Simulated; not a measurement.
# PrBGd3, PBE: a self-consistent calculation at fixed positions

Program: an electronic-structure code (development build), plane waves with its own PAW datasets. The cell is a known structure type with other elements put in, at an estimated volume. It was generated, and needn't be a real material.

## Input

Lengths are in Å, energies in eV and positions fractional. Keys for the starting density, mixing and convergence are left out.

```yaml
crystal:
  lattice:
    - [4.967258, 0.0, 0.0]
    - [0.0, 4.967258, 0.0]
    - [0.0, 0.0, 4.967258]
  atoms:
    - { symbol: Pr, position: [0.0, 0.0, 0.0] }
    - { symbol: B, position: [0.5, 0.5, 0.5] }
    - { symbol: Gd, position: [0.0, 0.5, 0.5] }
    - { symbol: Gd, position: [0.5, 0.0, 0.5] }
    - { symbol: Gd, position: [0.5, 0.5, 0.0] }
kpoints:
  mp_grid: { grid: [4, 4, 4], shift: [0.0, 0.0, 0.0] }
magnetization:
  spin_polarized: false
scf:
  occupations: { method: tetrahedron }
  lower_state_search: "off"
hamiltonian:
  pseudopotentials: { kind: paw }
  xc: pbe
basis:
  ecutwfc: 420
```

## Result

- Free energy: -35063.7542 eV per cell, -7012.7508 eV per atom (its zero depends on the PAW datasets)
- Valence electrons: 70
- k-points at the start of the run: 10
- Spin: not polarised

Electrons near each atom are the smooth valence density's integral over a sphere (radii in Å: Pr 1.40, B 1.15, Gd 1.40). The spheres may overlap, only waves up to 11 Å⁻¹ are summed, and the values aren't ionic charges.

| Atom | Electrons |
|---|---|
| Pr 1 | 10.52 |
| B 2 | 2.81 |
| Gd 3 | 16.02 |
| Gd 4 | 16.02 |
| Gd 5 | 16.02 |

Long-wave Fourier components of the smooth valence density, as its integral over the cell times exp(-iG·r), in electrons:

| h k l | d, Å | Re | Im |
|---|---|---|---|
| 0 0 1 | 4.967 | -7.57 | 0.00 |
| 0 1 0 | 4.967 | -7.57 | 0.00 |
| 1 0 0 | 4.967 | -7.57 | 0.00 |
| 0 1 1 | 3.512 | -3.24 | 0.00 |
| 0 1 -1 | 3.512 | -3.24 | 0.00 |
| 1 0 1 | 3.512 | -3.24 | 0.00 |
| 1 0 -1 | 3.512 | -3.24 | 0.00 |
| 1 1 0 | 3.512 | -3.24 | 0.00 |
| 1 -1 0 | 3.512 | -3.24 | 0.00 |
| 1 1 1 | 2.868 | 34.1 | 0.00 |
| 1 1 -1 | 2.868 | 34.1 | 0.00 |
| 1 -1 1 | 2.868 | 34.1 | 0.00 |
| 1 -1 -1 | 2.868 | 34.1 | 0.00 |
| 0 0 2 | 2.484 | 31.3 | 0.00 |

This state isn't known to be the ground state.
